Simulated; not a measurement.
# PdRb2Cl6, PBEsol: a self-consistent calculation at fixed positions

Program: an electronic-structure code (development build), plane waves with its own PAW datasets. The cell matches entry 1010889 of the Crystallography Open Database, at 0.999 times its volume per atom.

## Input

Lengths are in Å, energies in eV and positions fractional. Keys for the starting density, mixing and convergence are left out.

```yaml
crystal:
  lattice:
    - [0.0, 4.992692, 4.992692]
    - [4.992692, 0.0, 4.992692]
    - [4.992692, 4.992692, 0.0]
  atoms:
    - { symbol: Pd, position: [0.0, 0.0, 0.0] }
    - { symbol: Rb, position: [0.25, 0.25, 0.25] }
    - { symbol: Rb, position: [0.75, 0.75, 0.75] }
    - { symbol: Cl, position: [0.76, 0.24, 0.24] }
    - { symbol: Cl, position: [0.24, 0.76, 0.24] }
    - { symbol: Cl, position: [0.24, 0.76, 0.76] }
    - { symbol: Cl, position: [0.76, 0.24, 0.76] }
    - { symbol: Cl, position: [0.24, 0.24, 0.76] }
    - { symbol: Cl, position: [0.76, 0.76, 0.24] }
kpoints:
  mp_grid: { grid: [3, 3, 3], shift: [0.0, 0.0, 0.0] }
magnetization:
  spin_polarized: false
scf:
  occupations: { method: fermi_dirac }
  lower_state_search: "off"
hamiltonian:
  pseudopotentials: { kind: paw }
  xc: pbesol
basis:
  ecutwfc: 420
```

## Result

- Free energy: -19716.0623 eV per cell, -2190.6736 eV per atom (its zero depends on the PAW datasets)
- Energy extrapolated to zero smearing: -19716.0598 eV per cell
- Valence electrons: 78
- k-points at the start of the run: 4
- Spin: not polarised

Electrons near each atom are the smooth valence density's integral over a sphere (radii in Å: Pd 1.40, Rb 1.40, Cl 1.28). The spheres may overlap, only waves up to 11 Å⁻¹ are summed, and the values aren't ionic charges.

| Atom | Electrons |
|---|---|
| Pd 1 | 17.27 |
| Rb 2 | 7.43 |
| Rb 3 | 7.43 |
| Cl 4 | 6.13 |
| Cl 5 | 6.13 |
| Cl 6 | 6.13 |
| Cl 7 | 6.13 |
| Cl 8 | 6.13 |
| Cl 9 | 6.13 |

Long-wave Fourier components of the smooth valence density, as its integral over the cell times exp(-iG·r), in electrons:

| h k l | d, Å | Re | Im |
|---|---|---|---|
| 0 0 1 | 5.765 | 17.9 | 0.00 |
| 0 1 0 | 5.765 | 17.9 | 0.00 |
| 1 0 0 | 5.765 | 17.9 | 0.00 |
| 1 1 1 | 5.765 | 17.9 | 0.00 |
| 0 1 1 | 4.993 | 13.0 | 0.00 |
| 1 0 1 | 4.993 | 13.0 | 0.00 |
| 1 1 0 | 4.993 | 13.0 | 0.00 |
| 1 2 1 | 3.530 | 14.3 | 0.00 |
| 2 1 1 | 3.530 | 14.3 | 0.00 |
| 0 1 -1 | 3.530 | 14.3 | 0.00 |
| 1 0 -1 | 3.530 | 14.3 | 0.00 |
| 1 1 2 | 3.530 | 14.3 | 0.00 |
| 1 -1 0 | 3.530 | 14.3 | 0.00 |
| 0 1 2 | 3.011 | 11.0 | 0.00 |

This state isn't known to be the ground state.
